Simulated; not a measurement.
# FeO3Bi, PBE +U: a self-consistent calculation at fixed positions

Program: an electronic-structure code (development build), plane waves with its own PAW datasets. The cell is a known structure type with other elements put in, at an estimated volume. It was generated, and needn't be a real material.

## Input

Lengths are in Å, energies in eV and positions fractional. Keys for the starting density, mixing and convergence are left out.

```yaml
crystal:
  lattice:
    - [3.9271694, 0.0, 0.0]
    - [0.0, 3.9271694, 0.0]
    - [0.0, 0.0, 3.9271694]
  atoms:
    - { symbol: Fe, position: [0.0, 0.0, 0.0], spin: 5.0 }
    - { symbol: O, position: [0.5, 0.0, 0.0] }
    - { symbol: O, position: [0.0, 0.5, 0.0] }
    - { symbol: O, position: [0.0, 0.0, 0.5] }
    - { symbol: Bi, position: [0.5, 0.5, 0.5] }
kpoints:
  mp_grid: { grid: [5, 5, 5], shift: [0.5, 0.5, 0.5] }
magnetization:
  spin_polarized: true
scf:
  occupations: { method: gaussian, width: 0.0339 }
hamiltonian:
  pseudopotentials: { kind: paw }
  xc: pbe
  hubbard:
    projectors: all-electron-ortho-atomic
    sites: [{ species: Fe, l: d, u_eff: 2.37 }]
basis:
  ecutwfc: 420
```

## Result

- Free energy: -18575.6350 eV per cell, -3715.1270 eV per atom (its zero depends on the PAW datasets)
- Energy extrapolated to zero smearing: -18575.6347 eV per cell
- Valence electrons: 49
- k-points at the start of the run: 63 (the crystal's symmetry wasn't imposed)
- Spin: collinear
- Total spin moment of the cell: about 3.2 μB

Electrons near each atom are the smooth valence density's integral over a sphere (radii in Å: Fe 1.40, O 0.95, Bi 1.40). The spheres may overlap, only waves up to 11 Å⁻¹ are summed, and the values aren't ionic charges. The spin moments are the program's own, from other spheres that don't overlap.

| Atom | Electrons | Spin moment, μB |
|---|---|---|
| Fe 1 | 16.37 | 2.83 |
| O 2 | 5.63 | 0.02 |
| O 3 | 5.63 | 0.02 |
| O 4 | 5.62 | 0.01 |
| Bi 5 | 12.35 | 0.01 |

Eigenvalues of the Hubbard occupation matrices (spin up; spin down):

- Fe 1 3d: 0.79 0.82 0.99 1.00 1.00; 0.09 0.11 0.21 0.23 0.89

Long-wave Fourier components of the smooth valence density, as its integral over the cell times exp(-iG·r), in electrons:

| h k l | d, Å | Re | Im |
|---|---|---|---|
| 0 0 1 | 3.927 | 8.03 | 0.00 |
| 0 1 0 | 3.927 | 8.08 | 0.00 |
| 1 0 0 | 3.927 | 8.08 | 0.00 |
| 0 1 1 | 2.777 | 13.7 | 0.00 |
| 0 1 -1 | 2.777 | 13.7 | 0.00 |
| 1 0 1 | 2.777 | 13.7 | 0.00 |
| 1 0 -1 | 2.777 | 13.7 | 0.00 |
| 1 1 0 | 2.777 | 13.7 | 0.00 |
| 1 -1 0 | 2.777 | 13.6 | 0.00 |
| 1 1 1 | 2.267 | -6.65 | 0.00 |
| 1 1 -1 | 2.267 | -6.65 | 0.00 |
| 1 -1 1 | 2.267 | -6.73 | 0.00 |
| 1 -1 -1 | 2.267 | -6.73 | 0.00 |
| 0 0 2 | 1.964 | 21.2 | 0.00 |

This state isn't known to be the ground state.
